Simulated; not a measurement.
# Ba2Y2Ag2Te6, PBE: a self-consistent calculation at fixed positions

Program: an electronic-structure code (development build), plane waves with its own PAW datasets. The cell is disordered. It was generated, and needn't be a real material.

## Input

Lengths are in Å, energies in eV and positions fractional. Keys for the starting density, mixing and convergence are left out.

```yaml
crystal:
  lattice:
    - [7.137268, 1.720818, 1.061388]
    - [-0.784371, 8.030674, 0.384222]
    - [-1.596717, 1.037772, 6.830952]
  atoms:
    - { symbol: Ba, position: [0.769331, 0.352835, 0.987064] }
    - { symbol: Ba, position: [0.815641, 0.054243, 0.559274] }
    - { symbol: "Y", position: [0.369447, 0.943261, 0.738924] }
    - { symbol: "Y", position: [0.594336, 0.623838, 0.492523] }
    - { symbol: Ag, position: [0.305864, 0.292598, 0.921882] }
    - { symbol: Ag, position: [0.193006, 0.067358, 0.284253] }
    - { symbol: Te, position: [0.441758, 0.320437, 0.317067] }
    - { symbol: Te, position: [0.11023, 0.346557, 0.529643] }
    - { symbol: Te, position: [0.943748, 0.92394, 0.043497] }
    - { symbol: Te, position: [0.092822, 0.72058, 0.444196] }
    - { symbol: Te, position: [0.56502, 0.975824, 0.152094] }
    - { symbol: Te, position: [0.265146, 0.655095, 0.095576] }
kpoints:
  mp_grid: { grid: [3, 3, 3], shift: [0.5, 0.0, 0.5] }
magnetization:
  spin_polarized: false
scf:
  occupations: { method: fermi_dirac }
  lower_state_search: "off"
hamiltonian:
  pseudopotentials: { kind: paw }
  xc: pbe
basis:
  ecutwfc: 420
```

## Result

- Free energy: -76659.6765 eV per cell, -6388.3064 eV per atom (its zero depends on the PAW datasets)
- Energy extrapolated to zero smearing: -76659.5206 eV per cell
- Valence electrons: 176
- k-points at the start of the run: 14
- Spin: not polarised

Electrons near each atom are the smooth valence density's integral over a sphere (radii in Å: Ba 1.40, Y 1.40, Ag 1.40, Te 1.40). The spheres may overlap, only waves up to 11 Å⁻¹ are summed, and the values aren't ionic charges.

| Atom | Electrons |
|---|---|
| Ba 1 | 7.35 |
| Ba 2 | 7.41 |
| Y 3 | 8.71 |
| Y 4 | 8.68 |
| Ag 5 | 17.93 |
| Ag 6 | 18.01 |
| Te 7 | 14.17 |
| Te 8 | 14.07 |
| Te 9 | 14.14 |
| Te 10 | 14.10 |
| Te 11 | 14.13 |
| Te 12 | 14.09 |

Long-wave Fourier components of the smooth valence density, as its integral over the cell times exp(-iG·r), in electrons:

| h k l | d, Å | Re | Im |
|---|---|---|---|
| 0 1 0 | 7.794 | 18.5 | -13.5 |
| 1 0 0 | 7.318 | -1.26 | -45.3 |
| 0 0 1 | 6.907 | 2.82 | -35.3 |
| 0 1 1 | 5.855 | 17.9 | -14.5 |
| 1 1 0 | 5.811 | -5.22 | 19.5 |
| 1 0 -1 | 5.231 | -0.71 | -4.16 |
| 1 -1 0 | 4.960 | 16.6 | -3.39 |
| 1 0 1 | 4.838 | -23.0 | 3.85 |
| 1 1 1 | 4.692 | 15.2 | 4.66 |
| 0 1 -1 | 4.679 | 8.42 | 9.75 |
| 1 -1 -1 | 4.460 | 13.1 | 5.27 |
| 1 1 -1 | 4.236 | -4.62 | 23.1 |
| 0 2 0 | 3.897 | -4.07 | 13.4 |
| 0 2 1 | 3.772 | -6.80 | 6.32 |

This state isn't known to be the ground state.
